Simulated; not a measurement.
# F6CoCs2, PBE with on-site exact exchange: a self-consistent calculation at fixed positions

Program: an electronic-structure code (development build), plane waves with its own PAW datasets. The cell is a known structure type with other elements put in, at an estimated volume. It was generated, and needn't be a real material.

## Input

Lengths are in Å, energies in eV and positions fractional. Keys for the starting density, mixing and convergence are left out.

```yaml
crystal:
  lattice:
    - [0.0, 4.45542061, 4.45542061]
    - [4.45542061, 0.0, 4.45542061]
    - [4.45542061, 4.45542061, 0.0]
  atoms:
    - { symbol: F, position: [0.808, 0.192, 0.192] }
    - { symbol: F, position: [0.192, 0.808, 0.192] }
    - { symbol: F, position: [0.192, 0.808, 0.808] }
    - { symbol: F, position: [0.808, 0.192, 0.808] }
    - { symbol: F, position: [0.192, 0.192, 0.808] }
    - { symbol: F, position: [0.808, 0.808, 0.192] }
    - { symbol: Co, position: [0.0, 0.0, 0.0] }
    - { symbol: Cs, position: [0.25, 0.25, 0.25] }
    - { symbol: Cs, position: [0.75, 0.75, 0.75] }
kpoints:
  mp_grid: { grid: [4, 4, 4], shift: [0.0, 0.0, 0.0] }
magnetization:
  spin_polarized: true
scf:
  occupations: { method: cold, width: 0.0617 }
hamiltonian:
  pseudopotentials: { kind: paw }
  xc: pbe
  hubbard:
    projectors: all-electron-ortho-atomic
    sites: [{ species: Co, l: d, exx: { coeff: 0.27 } }]
basis:
  ecutwfc: 420
```

## Result

- Free energy: -21311.1184 eV per cell, -2367.9020 eV per atom (its zero depends on the PAW datasets)
- Energy extrapolated to zero smearing: -21311.1184 eV per cell
- Valence electrons: 77
- k-points at the start of the run: 36 (the crystal's symmetry wasn't imposed)
- Spin: collinear
- Total spin moment of the cell: about -1.0 μB

Electrons near each atom are the smooth valence density's integral over a sphere (radii in Å: F 0.96, Co 1.39, Cs 1.40). The spheres may overlap, only waves up to 11 Å⁻¹ are summed, and the values aren't ionic charges. The spin moments are the program's own, from other spheres that don't overlap.

| Atom | Electrons | Spin moment, μB |
|---|---|---|
| F 1 | 6.77 | 0.00 |
| F 2 | 6.77 | 0.00 |
| F 3 | 6.77 | 0.00 |
| F 4 | 6.77 | 0.00 |
| F 5 | 6.77 | 0.00 |
| F 6 | 6.77 | 0.00 |
| Co 7 | 20.35 | -0.85 |
| Cs 8 | 6.69 | 0.00 |
| Cs 9 | 6.69 | 0.00 |

Eigenvalues of the Hubbard occupation matrices (spin up; spin down):

- Co 7 3d: 0.18 0.37 0.37 1.00 1.00; 0.42 0.43 0.99 1.00 1.00

Long-wave Fourier components of the smooth valence density, as its integral over the cell times exp(-iG·r), in electrons:

| h k l | d, Å | Re | Im |
|---|---|---|---|
| 0 0 1 | 5.145 | 28.7 | 0.00 |
| 0 1 0 | 5.145 | 28.7 | 0.00 |
| 1 0 0 | 5.145 | 28.7 | 0.00 |
| 1 1 1 | 5.145 | 28.7 | 0.00 |
| 0 1 1 | 4.455 | 19.5 | 0.00 |
| 1 0 1 | 4.455 | 19.5 | 0.00 |
| 1 1 0 | 4.455 | 19.5 | 0.00 |
| 1 2 1 | 3.151 | 13.5 | 0.00 |
| 2 1 1 | 3.151 | 13.5 | 0.00 |
| 0 1 -1 | 3.151 | 13.5 | 0.00 |
| 1 0 -1 | 3.151 | 13.5 | 0.00 |
| 1 1 2 | 3.151 | 13.5 | 0.00 |
| 1 -1 0 | 3.151 | 13.5 | 0.00 |
| 0 1 2 | 2.687 | 9.62 | 0.00 |

This state isn't known to be the ground state.
